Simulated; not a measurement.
# NaO3Fe2, PBE: a self-consistent calculation at fixed positions

Program: an electronic-structure code (development build), plane waves with its own PAW datasets. The cell matches entry 1529899 of the Crystallography Open Database, at 1.035 times its volume per atom.

## Input

Lengths are in Å, energies in eV and positions fractional. Keys for the starting density, mixing and convergence are left out.

```yaml
crystal:
  lattice:
    - [3.08257718, 0.0, 0.0]
    - [-1.54128859, 2.66959075, 0.0]
    - [0.0, 0.0, 7.86881698]
  atoms:
    - { symbol: Na, position: [0.0, 0.0, 0.5] }
    - { symbol: O, position: [0.33333, 0.66667, 0.665] }
    - { symbol: O, position: [0.66667, 0.33333, 0.335] }
    - { symbol: O, position: [0.0, 0.0, 0.0] }
    - { symbol: Fe, position: [0.33333, 0.66667, 0.1647], spin: 4, spin_axis: [-0.11103, 0.99207, -0.05898] }
    - { symbol: Fe, position: [0.66667, 0.33333, 0.8353], spin: 4, spin_axis: [-0.73423, 0.65126, 0.19175] }
kpoints:
  mp_grid: { grid: [7, 7, 3], shift: [0.0, 0.0, 0.0] }
magnetization:
  noncollinear: true
  spin_orbit: false
scf:
  occupations: { method: methfessel_paxton, width: 0.0152 }
hamiltonian:
  pseudopotentials: { kind: paw }
  xc: pbe
basis:
  ecutwfc: 420
```

## Result

- Free energy: -12148.4284 eV per cell, -2024.7381 eV per atom (its zero depends on the PAW datasets)
- Energy extrapolated to zero smearing: -12148.4285 eV per cell
- Valence electrons: 59
- k-points at the start of the run: 20
- Spin: spinor wavefunctions
- Total spin moment of the cell: about (-3.6, 7.0, 0.6) μB

Electrons near each atom are the smooth valence density's integral over a sphere (radii in Å: Na 1.40, O 0.95, Fe 1.40). The spheres may overlap, only waves up to 11 Å⁻¹ are summed, and the values aren't ionic charges. The spin moments are the program's own, under a smooth weight round each atom that overlaps its neighbours', so an atom can show some of a neighbour's spin and they needn't add up to the total.

| Atom | Electrons | Spin moment (x, y, z), μB |
|---|---|---|
| Na 1 | 8.86 | -0.02, 0.05, 0.00 |
| O 2 | 5.58 | -0.43, 0.32, 0.12 |
| O 3 | 5.58 | -0.01, 0.55, -0.05 |
| O 4 | 5.65 | -0.27, 0.52, 0.04 |
| Fe 5 | 15.18 | -0.10, 3.62, -0.32 |
| Fe 6 | 15.18 | -2.85, 2.11, 0.79 |

Long-wave Fourier components of the smooth valence density, as its integral over the cell times exp(-iG·r), in electrons:

| h k l | d, Å | Re | Im |
|---|---|---|---|
| 0 0 1 | 7.869 | 6.62 | 0.00 |
| 0 0 2 | 3.934 | -4.70 | 0.00 |
| 0 1 0 | 2.670 | -4.18 | 0.00 |
| 1 0 0 | 2.670 | -4.18 | 0.00 |
| 1 -1 0 | 2.670 | -4.18 | 0.00 |
| 0 0 3 | 2.623 | -14.9 | 0.00 |
| 0 1 1 | 2.528 | 3.77 | 0.00 |
| 0 1 -1 | 2.528 | -14.7 | 0.00 |
| 1 0 1 | 2.528 | -14.7 | 0.00 |
| 1 0 -1 | 2.528 | 3.77 | 0.00 |
| 1 -1 1 | 2.528 | 3.77 | 0.00 |
| 1 -1 -1 | 2.528 | -14.7 | 0.00 |
| 0 1 2 | 2.209 | 34.3 | 0.00 |
| 0 1 -2 | 2.209 | -3.97 | 0.00 |

This state isn't known to be the ground state.
